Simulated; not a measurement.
# ErMn, HSE06: a self-consistent calculation at fixed positions

Program: an electronic-structure code (development build), plane waves with its own PAW datasets. The cell is a known structure type with other elements put in, at an estimated volume. It was generated, and needn't be a real material.

## Input

Lengths are in Å, energies in eV and positions fractional. Keys for the starting density, mixing and convergence are left out.

```yaml
crystal:
  lattice:
    - [0.0, 2.5003263, 2.5003263]
    - [2.5003263, 0.0, 2.5003263]
    - [2.5003263, 2.5003263, 0.0]
  atoms:
    - { symbol: Er, position: [0.0, 0.0, 0.0], spin: 3.0 }
    - { symbol: Mn, position: [0.5, 0.5, 0.5], spin: -4.5 }
kpoints:
  mp_grid: { grid: [4, 4, 4], shift: [0, 0, 0] }
magnetization:
  spin_polarized: true
scf:
  occupations: { method: fermi_dirac }
hamiltonian:
  pseudopotentials: { kind: paw }
  xc: hse06
basis:
  ecutwfc: 420
```

## Result

The hybrid ran on the mesh above. Its free energy and density were then corrected to a 6×6×6 mesh, by adding the change that a PBE run showed between the two meshes.

- Free energy: -15981.7618 eV per cell, -7990.8809 eV per atom (its zero depends on the PAW datasets)
- Valence electrons: 37
- Spin: collinear
- Total spin moment of the cell: about 0.9 μB

Electrons near each atom are the smooth valence density's integral over a sphere (radii in Å: Er 1.40, Mn 1.40). The spheres may overlap, only waves up to 11 Å⁻¹ are summed, and the values aren't ionic charges. The spin moments are the program's own, from other spheres that don't overlap.

| Atom | Electrons | Spin moment, μB |
|---|---|---|
| Er 1 | 20.63 | 3.32 |
| Mn 2 | 15.02 | -2.93 |

Long-wave Fourier components of the smooth valence density, as its integral over the cell times exp(-iG·r), in electrons:

| h k l | d, Å | Re | Im |
|---|---|---|---|
| 0 0 1 | 2.887 | 3.85 | 0.00 |
| 0 1 0 | 2.887 | 3.85 | 0.00 |
| 1 0 0 | 2.887 | 3.85 | 0.00 |
| 1 1 1 | 2.887 | 3.85 | 0.00 |
| 0 1 1 | 2.500 | 21.7 | 0.00 |
| 1 0 1 | 2.500 | 21.7 | 0.00 |
| 1 1 0 | 2.500 | 21.7 | 0.00 |
| 0 1 -1 | 1.768 | 15.1 | 0.00 |
| 1 0 -1 | 1.768 | 15.1 | 0.00 |
| 1 1 2 | 1.768 | 15.1 | 0.00 |
| 1 -1 0 | 1.768 | 15.1 | 0.00 |
| 1 2 1 | 1.768 | 15.1 | 0.00 |
| 2 1 1 | 1.768 | 15.1 | 0.00 |
| 0 1 2 | 1.508 | 1.29 | 0.00 |

This state isn't known to be the ground state. A hybrid can settle in a wrong state on a partly filled d or f shell, so these values are doubtful.
